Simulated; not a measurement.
# CdSe, PBE: a self-consistent calculation at fixed positions

Program: an electronic-structure code (development build), plane waves with its own PAW datasets. The cell is a known structure type with other elements put in, then strained and with its atoms displaced. It was generated, and needn't be a real material.

## Input

Lengths are in Å, energies in eV and positions fractional. Keys for the starting density, mixing and convergence are left out.

```yaml
crystal:
  lattice:
    - [0.100707, 3.007623, 2.948741]
    - [2.864981, 0.046595, 3.002854]
    - [2.875319, 3.072074, 0.036257]
  atoms:
    - { symbol: Cd, position: [0.987552, 0.051432, 0.050948] }
    - { symbol: Se, position: [0.238039, 0.271542, 0.275915] }
kpoints:
  mp_grid: { grid: [6, 5, 5], shift: [0.5, 0.0, 0.5] }
magnetization:
  spin_polarized: false
scf:
  occupations: { method: fermi_dirac }
  lower_state_search: "off"
hamiltonian:
  pseudopotentials: { kind: paw }
  xc: pbe
basis:
  ecutwfc: 420
```

## Result

- Free energy: -13724.4120 eV per cell, -6862.2060 eV per atom (its zero depends on the PAW datasets)
- Energy extrapolated to zero smearing: -13724.4120 eV per cell
- Valence electrons: 36
- k-points at the start of the run: 75
- Spin: not polarised

Electrons near each atom are the smooth valence density's integral over a sphere (radii in Å: Cd 1.40, Se 1.40). The spheres may overlap, only waves up to 11 Å⁻¹ are summed, and the values aren't ionic charges.

| Atom | Electrons |
|---|---|
| Cd 1 | 18.93 |
| Se 2 | 15.26 |

Long-wave Fourier components of the smooth valence density, as its integral over the cell times exp(-iG·r), in electrons:

| h k l | d, Å | Re | Im |
|---|---|---|---|
| 1 1 1 | 3.453 | 15.0 | 3.78 |
| 0 0 1 | 3.393 | 11.8 | -16.2 |
| 0 1 0 | 3.379 | 12.1 | -16.2 |
| 1 0 0 | 3.295 | 15.1 | -10.4 |
| 1 0 1 | 3.015 | 2.18 | -2.27 |
| 1 1 0 | 2.957 | 2.13 | -2.58 |
| 0 1 1 | 2.817 | 0.33 | -4.67 |
| 0 1 -1 | 2.118 | 18.1 | 0.19 |
| 2 1 1 | 2.104 | 16.8 | -5.81 |
| 1 1 2 | 2.099 | 13.7 | -10.7 |
| 1 2 1 | 2.072 | 13.6 | -10.3 |
| 1 -1 0 | 2.020 | 16.3 | 5.31 |
| 1 0 -1 | 2.008 | 16.1 | 5.46 |
| 2 1 2 | 1.825 | 3.49 | -12.6 |

This state isn't known to be the ground state.
